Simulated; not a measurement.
# Cd2Yb4Se7, a composed functional: a self-consistent calculation at fixed positions

Program: an electronic-structure code (development build), plane waves with its own PAW datasets. The cell is a crystal's, with a point defect. It was generated, and needn't be a real material.

## Input

Lengths are in Å, energies in eV and positions fractional. Keys for the starting density, mixing and convergence are left out.

```yaml
crystal:
  lattice:
    - [0.022819, 5.664334, 5.65963]
    - [5.664436, 0.011964, 5.670485]
    - [5.691865, 5.702618, -0.015465]
  atoms:
    - { symbol: Cd, position: [0.999551, 0.980426, 0.00859] }
    - { symbol: Cd, position: [0.265326, 0.263609, 0.235771] }
    - { symbol: Yb, position: [0.651872, 0.62005, 0.608741] }
    - { symbol: Yb, position: [0.156519, 0.619105, 0.601291] }
    - { symbol: Yb, position: [0.650009, 0.591799, 0.118605] }
    - { symbol: Yb, position: [0.642241, 0.149525, 0.580423] }
    - { symbol: Se, position: [0.387734, 0.361626, 0.394075] }
    - { symbol: Se, position: [0.416725, 0.841278, 0.872534] }
    - { symbol: Se, position: [0.414561, 0.361548, 0.872345] }
    - { symbol: Se, position: [0.882178, 0.370635, 0.870156] }
    - { symbol: Se, position: [0.848799, 0.374028, 0.411484] }
    - { symbol: Se, position: [0.37985, 0.851256, 0.395775] }
    - { symbol: Se, position: [0.89271, 0.847007, 0.390797] }
kpoints:
  mp_grid: { grid: [3, 3, 3], shift: [0.5, 0.0, 0.5] }
magnetization:
  spin_polarized: false
scf:
  occupations: { method: fermi_dirac }
  lower_state_search: "off"
hamiltonian:
  pseudopotentials: { kind: paw }
  xc: { exchange: { rpbe: 0.23, slater: 0.77 }, correlation: lyp }
total_charge: -1
basis:
  ecutwfc: 420
```

## Result

- Free energy: -108015.3330 eV per cell, -8308.8718 eV per atom (its zero depends on the PAW datasets)
- Energy extrapolated to zero smearing: -108015.0290 eV per cell
- Valence electrons: 249
- k-points at the start of the run: 14
- Spin: not polarised

Electrons near each atom are the smooth valence density's integral over a sphere (radii in Å: Cd 1.40, Yb 1.40, Se 1.40). The spheres may overlap, only waves up to 11 Å⁻¹ are summed, and the values aren't ionic charges.

| Atom | Electrons |
|---|---|
| Cd 1 | 18.76 |
| Cd 2 | 18.88 |
| Yb 3 | 22.28 |
| Yb 4 | 22.21 |
| Yb 5 | 22.13 |
| Yb 6 | 22.28 |
| Se 7 | 15.31 |
| Se 8 | 15.09 |
| Se 9 | 15.17 |
| Se 10 | 15.16 |
| Se 11 | 15.33 |
| Se 12 | 15.16 |
| Se 13 | 15.23 |

Long-wave Fourier components of the smooth valence density, as its integral over the cell times exp(-iG·r), in electrons:

| h k l | d, Å | Re | Im |
|---|---|---|---|
| 0 0 1 | 6.581 | -34.2 | 0.08 |
| 1 1 1 | 6.557 | 2.15 | -23.3 |
| 0 1 0 | 6.539 | -34.9 | 0.66 |
| 1 0 0 | 6.522 | -27.0 | 12.6 |
| 1 0 1 | 5.677 | 0.33 | -14.4 |
| 1 1 0 | 5.673 | 11.8 | -9.77 |
| 0 1 1 | 5.667 | 2.97 | -14.1 |
| 1 1 2 | 4.029 | 43.3 | 5.97 |
| 0 1 -1 | 4.022 | 19.9 | 1.54 |
| 1 0 -1 | 4.011 | 19.3 | -1.18 |
| 1 2 1 | 4.008 | 42.6 | 9.89 |
| 2 1 1 | 4.004 | 44.2 | 0.33 |
| 1 -1 0 | 3.993 | 17.5 | -11.8 |
| 1 0 2 | 3.436 | 37.3 | 28.5 |

This state isn't known to be the ground state.
